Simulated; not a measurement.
# PbPd2Y, PBE: a self-consistent calculation at fixed positions

Program: an electronic-structure code (development build), plane waves with its own PAW datasets. The cell is strained, with displaced atoms. It was generated, and needn't be a real material.

## Input

Lengths are in Å, energies in eV and positions fractional. Keys for the starting density, mixing and convergence are left out.

```yaml
crystal:
  lattice:
    - [-0.01881, 3.289965, 3.350977]
    - [3.393376, -0.01824, 3.350407]
    - [3.404665, 3.300684, -0.029529]
  atoms:
    - { symbol: Pb, position: [0.992637, 0.980645, 0.023642] }
    - { symbol: Pd, position: [0.262948, 0.227615, 0.214754], spin: 1, spin_axis: [0.33843, -0.92831, 0.15395] }
    - { symbol: Pd, position: [0.74055, 0.720881, 0.786567], spin: 1, spin_axis: [0.02238, 0.79436, 0.60703] }
    - { symbol: "Y", position: [0.506077, 0.49386, 0.478855] }
kpoints:
  mp_grid: { grid: [5, 5, 5], shift: [0.0, 0.5, 0.0] }
magnetization:
  noncollinear: true
  spin_orbit: false
scf:
  occupations: { method: fermi_dirac }
hamiltonian:
  pseudopotentials: { kind: paw }
  xc: pbe
basis:
  ecutwfc: 420
```

## Result

- Free energy: -29703.2509 eV per cell, -7425.8127 eV per atom (its zero depends on the PAW datasets)
- Energy extrapolated to zero smearing: -29703.2208 eV per cell
- Valence electrons: 61
- k-points at the start of the run: 63
- Spin: spinor wavefunctions, with every site's spin moment under 0.01 μB

Electrons near each atom are the smooth valence density's integral over a sphere (radii in Å: Pb 1.40, Pd 1.40, Y 1.40). The spheres may overlap, only waves up to 11 Å⁻¹ are summed, and the values aren't ionic charges.

| Atom | Electrons |
|---|---|
| Pb 1 | 12.22 |
| Pd 2 | 17.40 |
| Pd 3 | 17.39 |
| Y 4 | 9.03 |

Long-wave Fourier components of the smooth valence density, as the integral over the cell of the density times exp(-iG·r), in electrons:

| h k l | d, Å | Re | Im |
|---|---|---|---|
| 0 0 1 | 3.898 | 8.77 | -2.32 |
| 0 1 0 | 3.881 | 1.97 | 0.79 |
| 1 0 0 | 3.881 | 0.66 | 0.71 |
| 1 1 1 | 3.853 | -0.98 | -1.25 |
| 0 1 1 | 3.408 | -10.4 | -3.14 |
| 1 1 0 | 3.365 | -10.8 | -2.42 |
| 1 0 1 | 3.304 | -10.8 | 0.10 |
| 1 0 -1 | 2.405 | 27.4 | 0.32 |
| 1 2 1 | 2.384 | 27.1 | 7.10 |
| 1 -1 0 | 2.375 | 27.7 | -3.92 |
| 1 1 2 | 2.370 | 26.4 | 2.75 |
| 0 1 -1 | 2.368 | 26.8 | 4.11 |
| 2 1 1 | 2.348 | 27.4 | 3.20 |
| 0 1 2 | 2.052 | -4.79 | -2.64 |

This state isn't known to be the ground state.
